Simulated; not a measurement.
# Ag, PBEsol with spin-orbit coupling: a self-consistent calculation at fixed positions

Program: an electronic-structure code (development build), plane waves with its own PAW datasets. The cell matches entry 9013047 of the Crystallography Open Database, at 0.980 times its volume per atom.

## Input

Lengths are in Å, energies in eV and positions fractional. Keys for the starting density, mixing and convergence are left out.

```yaml
crystal:
  lattice:
    - [0.0, 2.04484995, 2.04484995]
    - [2.04484995, 0.0, 2.04484995]
    - [2.04484995, 2.04484995, 0.0]
  atoms:
    - { symbol: Ag, position: [0.0, 0.0, 0.0] }
kpoints:
  mp_grid: { grid: [7, 7, 7], shift: [0.0, 0.0, 0.0] }
magnetization:
  noncollinear: true
  spin_orbit: true
scf:
  occupations: { method: fermi_dirac }
hamiltonian:
  pseudopotentials: { kind: paw_fr }
  xc: pbesol
basis:
  ecutwfc: 420
```

## Result

- Free energy: -7524.6052 eV per cell, -7524.6052 eV per atom (its zero depends on the PAW datasets)
- Energy extrapolated to zero smearing: -7524.6037 eV per cell
- Valence electrons: 19
- k-points at the start of the run: 20
- Spin: spinor wavefunctions, with every site's spin moment under 0.01 μB

Electrons near each atom are the smooth valence density's integral over a sphere (radii in Å: Ag 1.40). The spheres may overlap, only waves up to 11 Å⁻¹ are summed, and the values aren't ionic charges.

| Atom | Electrons |
|---|---|
| Ag 1 | 18.10 |

Long-wave Fourier components of the smooth valence density, as its integral over the cell times exp(-iG·r), in electrons:

| h k l | d, Å | Re | Im |
|---|---|---|---|
| 0 0 1 | 2.361 | 10.2 | 0.00 |
| 0 1 0 | 2.361 | 10.2 | 0.00 |
| 1 0 0 | 2.361 | 10.2 | 0.00 |
| 1 1 1 | 2.361 | 10.2 | 0.00 |
| 0 1 1 | 2.045 | 8.59 | 0.00 |
| 1 0 1 | 2.045 | 8.59 | 0.00 |
| 1 1 0 | 2.045 | 8.59 | 0.00 |
| 0 1 -1 | 1.446 | 4.63 | 0.00 |
| 1 0 -1 | 1.446 | 4.63 | 0.00 |
| 1 1 2 | 1.446 | 4.63 | 0.00 |
| 1 2 1 | 1.446 | 4.63 | 0.00 |
| 1 -1 0 | 1.446 | 4.63 | 0.00 |
| 2 1 1 | 1.446 | 4.63 | 0.00 |
| 0 1 2 | 1.233 | 2.95 | 0.00 |

This state isn't known to be the ground state.
